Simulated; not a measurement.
# H2W4Mn2, r2SCAN +U: a self-consistent calculation at fixed positions

Program: an electronic-structure code (development build), plane waves with its own PAW datasets. The cell is disordered. It was generated, and needn't be a real material.

## Input

Lengths are in Å, energies in eV and positions fractional. Keys for the starting density, mixing and convergence are left out.

```yaml
crystal:
  lattice:
    - [4.600597, 0.394966, -0.094509]
    - [1.232706, 3.917869, -1.042081]
    - [0.312042, 0.298669, 4.954993]
  atoms:
    - { symbol: H, position: [0.045656, 0.949515, 0.005317] }
    - { symbol: H, position: [0.051476, 0.405566, 0.720023] }
    - { symbol: W, position: [0.490478, 0.240078, 0.653408] }
    - { symbol: W, position: [0.623665, 0.163606, 0.129528] }
    - { symbol: W, position: [0.01451, 0.545567, 0.111325] }
    - { symbol: W, position: [0.074231, 0.09712, 0.40978] }
    - { symbol: Mn, position: [0.432945, 0.723384, 0.002014] }
    - { symbol: Mn, position: [0.580306, 0.666336, 0.449371] }
kpoints:
  mp_grid: { grid: [4, 5, 4], shift: [0.5, 0.0, 0.5] }
magnetization:
  spin_polarized: false
scf:
  occupations: { method: methfessel_paxton, width: 0.0894 }
  lower_state_search: "off"
hamiltonian:
  pseudopotentials: { kind: paw }
  xc: r2scan
  hubbard: { projectors: atomic, sites: [{ species: Mn, l: d, u_eff: 5.28 }] }
basis:
  ecutwfc: 500
```

## Result

- Free energy: -49409.4058 eV per cell, -6176.1757 eV per atom (its zero depends on the PAW datasets)
- Energy extrapolated to zero smearing: -49409.4058 eV per cell
- Valence electrons: 88
- k-points at the start of the run: 40
- Spin: not polarised

Electrons near each atom are the smooth valence density's integral over a sphere (radii in Å: H 0.66, W 1.40, Mn 1.40). The spheres may overlap, only waves up to 11 Å⁻¹ are summed, and the values aren't ionic charges.

| Atom | Electrons |
|---|---|
| H 1 | 0.78 |
| H 2 | 0.77 |
| W 3 | 13.19 |
| W 4 | 13.40 |
| W 5 | 13.10 |
| W 6 | 13.19 |
| Mn 7 | 15.88 |
| Mn 8 | 15.76 |

Eigenvalues of the Hubbard occupation matrices (for one spin):

- Mn 7 3d: 0.37 0.62 0.77 0.83 0.84
- Mn 8 3d: 0.26 0.54 0.81 0.86 0.89

Long-wave Fourier components of the smooth valence density, as its integral over the cell times exp(-iG·r), in electrons:

| h k l | d, Å | Re | Im |
|---|---|---|---|
| 0 0 1 | 4.864 | 1.75 | -15.2 |
| 1 0 0 | 4.252 | -18.9 | 1.49 |
| 0 1 0 | 3.848 | -3.82 | 1.87 |
| 1 1 0 | 3.641 | 3.66 | -8.50 |
| 1 0 1 | 3.414 | 4.37 | -11.1 |
| 0 1 -1 | 3.370 | -9.14 | 7.95 |
| 1 1 -1 | 3.047 | 5.78 | 9.97 |
| 1 0 -1 | 3.024 | -3.47 | 3.87 |
| 1 1 1 | 2.798 | -5.36 | 8.74 |
| 0 1 1 | 2.756 | -0.08 | 6.52 |
| 0 0 2 | 2.432 | 17.3 | -6.30 |
| 1 -1 0 | 2.423 | 0.22 | 6.13 |
| 1 -1 1 | 2.363 | -16.4 | 6.20 |
| 0 1 -2 | 2.276 | 5.71 | 12.5 |

This state isn't known to be the ground state.
